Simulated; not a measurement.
# Ga4Au4Ca4, PBE: a self-consistent calculation at fixed positions

Program: an electronic-structure code (development build), plane waves with its own PAW datasets. The cell is strained, with displaced atoms. It was generated, and needn't be a real material.

## Input

Lengths are in Å, energies in eV and positions fractional. Keys for the starting density, mixing and convergence are left out.

```yaml
crystal:
  lattice:
    - [7.395559, -0.017545, -0.063788]
    - [-0.010943, 4.636994, 0.010459]
    - [-0.067738, 0.017807, 7.805479]
  atoms:
    - { symbol: Ga, position: [0.161235, 0.281601, 0.090882] }
    - { symbol: Ga, position: [0.281619, 0.763813, 0.597078] }
    - { symbol: Ga, position: [0.696986, 0.223754, 0.417266] }
    - { symbol: Ga, position: [0.829118, 0.761883, 0.92227] }
    - { symbol: Au, position: [0.311436, 0.236325, 0.379888] }
    - { symbol: Au, position: [0.17576, 0.7611, 0.862711] }
    - { symbol: Au, position: [0.756847, 0.229354, 0.089592] }
    - { symbol: Au, position: [0.739435, 0.72251, 0.593149] }
    - { symbol: Ca, position: [0.023327, 0.261269, 0.731786] }
    - { symbol: Ca, position: [0.489412, 0.671608, 0.218242] }
    - { symbol: Ca, position: [0.543683, 0.163504, 0.820408] }
    - { symbol: Ca, position: [0.029601, 0.794057, 0.300396] }
kpoints:
  mp_grid: { grid: [3, 4, 3], shift: [0.5, 0.0, 0.5] }
magnetization:
  spin_polarized: false
scf:
  occupations: { method: fermi_dirac, width: 0.0775 }
  lower_state_search: "off"
hamiltonian:
  pseudopotentials: { kind: paw }
  xc: pbe
basis:
  ecutwfc: 420
```

## Result

- Free energy: -75002.9558 eV per cell, -6250.2463 eV per atom (its zero depends on the PAW datasets)
- Energy extrapolated to zero smearing: -75002.9084 eV per cell
- Valence electrons: 168
- k-points at the start of the run: 19
- Spin: not polarised

Electrons near each atom are the smooth valence density's integral over a sphere (radii in Å: Ga 1.40, Au 1.40, Ca 1.40). The spheres may overlap, only waves up to 11 Å⁻¹ are summed, and the values aren't ionic charges.

| Atom | Electrons |
|---|---|
| Ga 1 | 12.00 |
| Ga 2 | 12.23 |
| Ga 3 | 11.97 |
| Ga 4 | 12.09 |
| Au 5 | 17.92 |
| Au 6 | 18.08 |
| Au 7 | 17.96 |
| Au 8 | 17.86 |
| Ca 9 | 8.59 |
| Ca 10 | 8.50 |
| Ca 11 | 8.52 |
| Ca 12 | 8.47 |

Long-wave Fourier components of the smooth valence density, as its integral over the cell times exp(-iG·r), in electrons:

| h k l | d, Å | Re | Im |
|---|---|---|---|
| 0 0 1 | 7.804 | 1.07 | 1.42 |
| 1 0 0 | 7.395 | 6.80 | 1.95 |
| 1 0 -1 | 5.415 | 18.0 | -6.26 |
| 1 0 1 | 5.322 | 16.9 | 13.6 |
| 0 1 0 | 4.637 | 4.97 | 0.12 |
| 0 1 1 | 3.994 | -32.6 | -2.91 |
| 0 1 -1 | 3.979 | 33.5 | -8.59 |
| 1 -1 0 | 3.937 | -3.92 | -8.95 |
| 1 1 0 | 3.920 | 3.85 | 11.8 |
| 0 0 2 | 3.902 | 6.39 | 5.83 |
| 2 0 0 | 3.697 | -48.1 | -11.9 |
| 1 -1 -1 | 3.533 | -13.8 | 16.1 |
| 1 1 -1 | 3.511 | 6.51 | 7.33 |
| 1 -1 1 | 3.497 | -4.92 | -3.47 |

This state isn't known to be the ground state.
